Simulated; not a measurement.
# Ta3Lu, a composed functional: a self-consistent calculation at fixed positions

Program: an electronic-structure code (development build), plane waves with its own PAW datasets. The cell is a known structure type with other elements put in, at an estimated volume. It was generated, and needn't be a real material.

## Input

Lengths are in Å, energies in eV and positions fractional. Keys for the starting density, mixing and convergence are left out.

```yaml
crystal:
  lattice:
    - [4.21765, 0.0, 0.0]
    - [0.0, 4.21765, 0.0]
    - [0.0, 0.0, 4.21765]
  atoms:
    - { symbol: Ta, position: [0.0, 0.5, 0.5] }
    - { symbol: Ta, position: [0.5, 0.0, 0.5] }
    - { symbol: Ta, position: [0.5, 0.5, 0.0] }
    - { symbol: Lu, position: [0.0, 0.0, 0.0] }
kpoints:
  mp_grid: { grid: [3, 3, 3], shift: [0, 0, 0] }
magnetization:
  spin_polarized: false
scf:
  occupations: { method: fermi_dirac }
hamiltonian:
  pseudopotentials: { kind: paw }
  xc: { preset: r2scan0, exx: 0.287 }
basis:
  ecutwfc: 500
```

## Result

The hybrid ran on the mesh above. Its free energy and density were then corrected to a 4×4×4 mesh, by adding the change that an r2SCAN run showed between the two meshes.

- Free energy: -44553.7780 eV per cell, -11138.4445 eV per atom (its zero depends on the PAW datasets)
- Valence electrons: 64
- k-points at the start of the run: 4
- Spin: not polarised

Electrons near each atom are the smooth valence density's integral over a sphere (radii in Å: Ta 1.40, Lu 1.40). The spheres may overlap, only waves up to 11 Å⁻¹ are summed, and the values aren't ionic charges.

| Atom | Electrons |
|---|---|
| Ta 1 | 11.24 |
| Ta 2 | 11.24 |
| Ta 3 | 11.24 |
| Lu 4 | 23.33 |

Long-wave Fourier components of the smooth valence density, as its integral over the cell times exp(-iG·r), in electrons:

| h k l | d, Å | Re | Im |
|---|---|---|---|
| 0 0 1 | 4.218 | 11.3 | 0.00 |
| 0 1 0 | 4.218 | 11.3 | 0.00 |
| 1 0 0 | 4.218 | 11.3 | 0.00 |
| 0 1 1 | 2.982 | 10.7 | 0.00 |
| 0 1 -1 | 2.982 | 10.7 | 0.00 |
| 1 0 1 | 2.982 | 10.7 | 0.00 |
| 1 0 -1 | 2.982 | 10.7 | 0.00 |
| 1 1 0 | 2.982 | 10.7 | 0.00 |
| 1 -1 0 | 2.982 | 10.7 | 0.00 |
| 1 1 1 | 2.435 | 29.4 | 0.00 |
| 1 1 -1 | 2.435 | 29.4 | 0.00 |
| 1 -1 1 | 2.435 | 29.4 | 0.00 |
| 1 -1 -1 | 2.435 | 29.4 | 0.00 |
| 0 0 2 | 2.109 | 24.5 | 0.00 |

This state isn't known to be the ground state.
